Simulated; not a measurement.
# F8Li2Fe2P2, a composed functional: a self-consistent calculation at fixed positions

Program: an electronic-structure code (development build), plane waves with its own PAW datasets. The cell is a known structure type with other elements put in, at an estimated volume. It was generated, and needn't be a real material.

## Input

Lengths are in Å, energies in eV and positions fractional. Keys for the starting density, mixing and convergence are left out.

```yaml
crystal:
  lattice:
    - [2.89763847, 4.3317683, 0.0]
    - [2.89763847, -4.3317683, 0.0]
    - [0.0, 0.0, -6.46189684]
  atoms:
    - { symbol: F, position: [0.695, 0.761, 0.75] }
    - { symbol: F, position: [0.305, 0.239, 0.25] }
    - { symbol: F, position: [0.761, 0.695, 0.25] }
    - { symbol: F, position: [0.239, 0.305, 0.75] }
    - { symbol: Li, position: [0.676, 0.324, 0.75] }
    - { symbol: Li, position: [0.324, 0.676, 0.25] }
    - { symbol: Fe, position: [0.0, 0.0, 0.0], spin: 4.0 }
    - { symbol: Fe, position: [0.0, 0.0, 0.5], spin: 4.0 }
    - { symbol: P, position: [0.3504, 0.6496, 0.75] }
    - { symbol: P, position: [0.6496, 0.3504, 0.25] }
    - { symbol: F, position: [0.247, 0.753, 0.957] }
    - { symbol: F, position: [0.753, 0.247, 0.457] }
    - { symbol: F, position: [0.753, 0.247, 0.043] }
    - { symbol: F, position: [0.247, 0.753, 0.543] }
kpoints:
  mp_grid: { grid: [4, 4, 3], shift: [0.0, 0.0, 0.5] }
magnetization:
  spin_polarized: true
scf:
  occupations: { method: fermi_dirac }
hamiltonian:
  pseudopotentials: { kind: paw }
  xc:
    exchange: { pbe: { weight: 1.0, kappa: 0.573, mu: 0.2556 } }
    correlation: { pbe: 1.0 }
basis:
  ecutwfc: 420
```

## Result

- Free energy: -17368.4362 eV per cell, -1240.6026 eV per atom (its zero depends on the PAW datasets)
- Energy extrapolated to zero smearing: -17368.2672 eV per cell
- Valence electrons: 104
- k-points at the start of the run: 14
- Spin: collinear
- Total spin moment of the cell: about 5.2 μB

Electrons near each atom are the smooth valence density's integral over a sphere (radii in Å: F 0.96, Li 1.40, Fe 1.40, P 1.39). The spheres may overlap, only waves up to 11 Å⁻¹ are summed, and the values aren't ionic charges. The spin moments are the program's own, from other spheres that don't overlap.

| Atom | Electrons | Spin moment, μB |
|---|---|---|
| F 1 | 6.80 | 0.01 |
| F 2 | 6.80 | 0.01 |
| F 3 | 6.80 | 0.01 |
| F 4 | 6.80 | 0.01 |
| Li 5 | 2.90 | -0.01 |
| Li 6 | 2.90 | -0.01 |
| Fe 7 | 15.33 | 2.52 |
| Fe 8 | 15.33 | 2.52 |
| P 9 | 8.25 | -0.02 |
| P 10 | 8.25 | -0.02 |
| F 11 | 6.85 | 0.00 |
| F 12 | 6.85 | 0.00 |
| F 13 | 6.85 | 0.00 |
| F 14 | 6.85 | 0.00 |

Long-wave Fourier components of the smooth valence density, as its integral over the cell times exp(-iG·r), in electrons:

| h k l | d, Å | Re | Im |
|---|---|---|---|
| 0 1 0 | 4.817 | 19.1 | 0.00 |
| 1 0 0 | 4.817 | 19.1 | 0.00 |
| 1 -1 0 | 4.332 | 20.5 | 0.00 |
| 0 1 1 | 3.862 | -7.30 | 0.00 |
| 0 1 -1 | 3.862 | 7.30 | 0.00 |
| 1 0 1 | 3.862 | 7.30 | 0.00 |
| 1 0 -1 | 3.862 | -7.30 | 0.00 |
| 1 -1 1 | 3.598 | -10.2 | 0.00 |
| 1 -1 -1 | 3.598 | 10.2 | 0.00 |
| 0 0 2 | 3.231 | 13.2 | 0.00 |
| 1 1 0 | 2.898 | 29.9 | 0.00 |
| 0 1 2 | 2.683 | 27.6 | 0.00 |
| 0 1 -2 | 2.683 | 27.6 | 0.00 |
| 1 0 2 | 2.683 | 27.6 | 0.00 |

This state isn't known to be the ground state.
